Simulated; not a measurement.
# Bi4Y2I2O8, r2SCAN: a self-consistent calculation at fixed positions

Program: an electronic-structure code (development build), plane waves with its own PAW datasets. The cell is strained, with displaced atoms. It was generated, and needn't be a real material.

## Input

Lengths are in Å, energies in eV and positions fractional. Keys for the starting density, mixing and convergence are left out.

```yaml
crystal:
  lattice:
    - [7.826508, -0.034196, -0.065906]
    - [-0.017098, 3.927167, 0.003979]
    - [-0.080757, 0.00975, 9.489185]
  atoms:
    - { symbol: Bi, position: [0.246949, 0.495869, 0.755509] }
    - { symbol: Bi, position: [0.760189, 0.47141, 0.745238] }
    - { symbol: Bi, position: [0.247539, 0.52773, 0.24928] }
    - { symbol: Bi, position: [0.73436, 0.466582, 0.267835] }
    - { symbol: "Y", position: [0.009306, 0.000634, 0.013291] }
    - { symbol: "Y", position: [0.498717, 0.969857, 0.986476] }
    - { symbol: I, position: [0.005578, 0.979984, 0.518404] }
    - { symbol: I, position: [0.511464, 0.01683, 0.488076] }
    - { symbol: O, position: [0.264839, 0.97245, 0.839395] }
    - { symbol: O, position: [0.747705, 0.029944, 0.852029] }
    - { symbol: O, position: [0.004979, 0.524082, 0.876961] }
    - { symbol: O, position: [0.483049, 0.46577, 0.861598] }
    - { symbol: O, position: [0.2501, 0.979313, 0.155791] }
    - { symbol: O, position: [0.753302, 0.968601, 0.135884] }
    - { symbol: O, position: [0.987151, 0.444242, 0.14262] }
    - { symbol: O, position: [0.495797, 0.52096, 0.150201] }
kpoints:
  mp_grid: { grid: [3, 5, 2], shift: [0.0, 0.5, 0.0] }
magnetization:
  spin_polarized: false
scf:
  occupations: { method: gaussian, width: 0.0786 }
  lower_state_search: "off"
hamiltonian:
  pseudopotentials: { kind: paw }
  xc: r2scan
basis:
  ecutwfc: 500
```

## Result

- Free energy: -76979.0208 eV per cell, -4811.1888 eV per atom (its zero depends on the PAW datasets)
- Energy extrapolated to zero smearing: -76979.0208 eV per cell
- Valence electrons: 164
- k-points at the start of the run: 16
- Spin: not polarised

Electrons near each atom are the smooth valence density's integral over a sphere (radii in Å: Bi 1.40, Y 1.40, I 1.40, O 0.95). The spheres may overlap, only waves up to 11 Å⁻¹ are summed, and the values aren't ionic charges.

| Atom | Electrons |
|---|---|
| Bi 1 | 12.96 |
| Bi 2 | 12.74 |
| Bi 3 | 12.90 |
| Bi 4 | 12.64 |
| Y 5 | 8.96 |
| Y 6 | 8.90 |
| I 7 | 15.15 |
| I 8 | 15.15 |
| O 9 | 5.82 |
| O 10 | 5.77 |
| O 11 | 5.73 |
| O 12 | 5.78 |
| O 13 | 5.81 |
| O 14 | 5.68 |
| O 15 | 5.74 |
| O 16 | 5.75 |

Long-wave Fourier components of the smooth valence density, as the integral over the cell of the density times exp(-iG·r), in electrons:

| h k l | d, Å | Re | Im |
|---|---|---|---|
| 0 0 1 | 9.488 | 15.4 | 0.34 |
| 1 0 0 | 7.825 | -0.44 | -0.60 |
| 1 0 -1 | 6.088 | -0.17 | -5.22 |
| 1 0 1 | 5.987 | 1.19 | -0.06 |
| 0 0 2 | 4.744 | -12.5 | 1.36 |
| 1 0 -2 | 4.088 | 1.77 | 10.5 |
| 1 0 2 | 4.027 | 1.25 | -5.50 |
| 0 1 0 | 3.927 | -0.64 | -0.69 |
| 2 0 0 | 3.913 | -1.09 | -1.74 |
| 2 0 -1 | 3.639 | -5.05 | 4.35 |
| 0 1 1 | 3.631 | -8.53 | 2.34 |
| 0 1 -1 | 3.626 | -12.4 | 0.27 |
| 2 0 1 | 3.596 | -11.5 | 3.08 |
| 1 -1 0 | 3.522 | -6.59 | -0.25 |

This state isn't known to be the ground state.
